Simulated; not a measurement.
# SSc, PBE: a self-consistent calculation at fixed positions

Program: an electronic-structure code (development build), plane waves with its own PAW datasets. The cell is a known structure type with other elements put in, at an estimated volume. It was generated, and needn't be a real material.

## Input

Lengths are in Å, energies in eV and positions fractional. Keys for the starting density, mixing and convergence are left out.

```yaml
crystal:
  lattice:
    - [0.0, 2.650335, 2.650335]
    - [2.650335, 0.0, 2.650335]
    - [2.650335, 2.650335, 0.0]
  atoms:
    - { symbol: S, position: [0.5, 0.5, 0.5] }
    - { symbol: Sc, position: [0.0, 0.0, 0.0] }
kpoints:
  mp_grid: { grid: [6, 6, 6], shift: [0.0, 0.0, 0.0] }
magnetization:
  spin_polarized: false
scf:
  occupations: { method: fermi_dirac }
  lower_state_search: "off"
hamiltonian:
  pseudopotentials: { kind: paw }
  xc: pbe
basis:
  ecutwfc: 420
```

## Result

- Free energy: -3041.6519 eV per cell, -1520.8259 eV per atom (its zero depends on the PAW datasets)
- Energy extrapolated to zero smearing: -3041.6358 eV per cell
- Valence electrons: 17
- k-points at the start of the run: 16
- Spin: not polarised

Electrons near each atom are the smooth valence density's integral over a sphere (radii in Å: S 1.32, Sc 1.40). The spheres may overlap, only waves up to 11 Å⁻¹ are summed, and the values aren't ionic charges.

| Atom | Electrons |
|---|---|
| S 1 | 5.49 |
| Sc 2 | 9.58 |

Long-wave Fourier components of the smooth valence density, as its integral over the cell times exp(-iG·r), in electrons:

| h k l | d, Å | Re | Im |
|---|---|---|---|
| 0 0 1 | 3.060 | 3.68 | 0.00 |
| 0 1 0 | 3.060 | 3.68 | 0.00 |
| 1 0 0 | 3.060 | 3.68 | 0.00 |
| 1 1 1 | 3.060 | 3.68 | 0.00 |
| 0 1 1 | 2.650 | 7.71 | 0.00 |
| 1 0 1 | 2.650 | 7.71 | 0.00 |
| 1 1 0 | 2.650 | 7.71 | 0.00 |
| 1 2 1 | 1.874 | 4.28 | 0.00 |
| 2 1 1 | 1.874 | 4.28 | 0.00 |
| 0 1 -1 | 1.874 | 4.28 | 0.00 |
| 1 0 -1 | 1.874 | 4.28 | 0.00 |
| 1 1 2 | 1.874 | 4.28 | 0.00 |
| 1 -1 0 | 1.874 | 4.28 | 0.00 |
| 1 1 -1 | 1.598 | 2.72 | 0.00 |

This state isn't known to be the ground state.
